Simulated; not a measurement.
# Nd2Se6Mn2, PBE: a self-consistent calculation at fixed positions

Program: an electronic-structure code (development build), plane waves with its own PAW datasets. The cell is disordered. It was generated, and needn't be a real material.

## Input

Lengths are in Å, energies in eV and positions fractional. Keys for the starting density, mixing and convergence are left out.

```yaml
crystal:
  lattice:
    - [5.793839, -1.343974, 0.14181]
    - [-0.015353, 6.921918, -0.139769]
    - [0.199656, -1.027956, 6.479537]
  atoms:
    - { symbol: Nd, position: [0.35127, 0.519301, 0.617977] }
    - { symbol: Nd, position: [0.114925, 0.059946, 0.847585] }
    - { symbol: Se, position: [0.543681, 0.430687, 0.030812] }
    - { symbol: Se, position: [0.329961, 0.068118, 0.383448] }
    - { symbol: Mn, position: [0.570588, 0.943639, 0.000391] }
    - { symbol: Mn, position: [0.809971, 0.706223, 0.332014] }
    - { symbol: Se, position: [0.695015, 0.161704, 0.640162] }
    - { symbol: Se, position: [0.857858, 0.596936, 0.759252] }
    - { symbol: Se, position: [0.964015, 0.262574, 0.307583] }
    - { symbol: Se, position: [0.263375, 0.675858, 0.212428] }
kpoints:
  mp_grid: { grid: [3, 3, 3], shift: [0.5, 0.0, 0.5] }
magnetization:
  spin_polarized: false
scf:
  occupations: { method: fermi_dirac }
  lower_state_search: "off"
hamiltonian:
  pseudopotentials: { kind: paw }
  xc: pbe
basis:
  ecutwfc: 420
```

## Result

- Free energy: -55268.3797 eV per cell, -5526.8380 eV per atom (its zero depends on the PAW datasets)
- Energy extrapolated to zero smearing: -55267.5063 eV per cell
- Valence electrons: 154
- k-points at the start of the run: 14
- Spin: not polarised

Electrons near each atom are the smooth valence density's integral over a sphere (radii in Å: Nd 1.40, Se 1.40, Mn 1.40). The spheres may overlap, only waves up to 11 Å⁻¹ are summed, and the values aren't ionic charges.

| Atom | Electrons |
|---|---|
| Nd 1 | 11.45 |
| Nd 2 | 11.44 |
| Se 3 | 14.87 |
| Se 4 | 14.86 |
| Mn 5 | 13.90 |
| Mn 6 | 13.81 |
| Se 7 | 14.84 |
| Se 8 | 14.90 |
| Se 9 | 14.81 |
| Se 10 | 14.86 |

Long-wave Fourier components of the smooth valence density, as its integral over the cell times exp(-iG·r), in electrons:

| h k l | d, Å | Re | Im |
|---|---|---|---|
| 0 1 0 | 6.652 | -3.53 | -2.68 |
| 0 0 1 | 6.452 | -1.62 | -9.34 |
| 1 0 0 | 5.785 | -9.20 | 7.08 |
| 0 1 -1 | 5.057 | -9.22 | 10.0 |
| 1 -1 0 | 4.927 | -5.03 | -6.39 |
| 1 0 1 | 4.419 | -31.1 | 0.87 |
| 0 1 1 | 4.298 | 6.33 | 8.50 |
| 1 -1 1 | 4.264 | 14.9 | 4.93 |
| 1 0 -1 | 4.203 | 2.06 | 3.71 |
| 1 1 0 | 3.960 | -2.33 | -6.10 |
| 1 -1 -1 | 3.641 | -4.12 | -2.00 |
| 1 1 -1 | 3.472 | 19.7 | -3.62 |
| 0 2 0 | 3.326 | 7.06 | -34.0 |
| 1 1 1 | 3.286 | -4.35 | 0.96 |

This state isn't known to be the ground state.
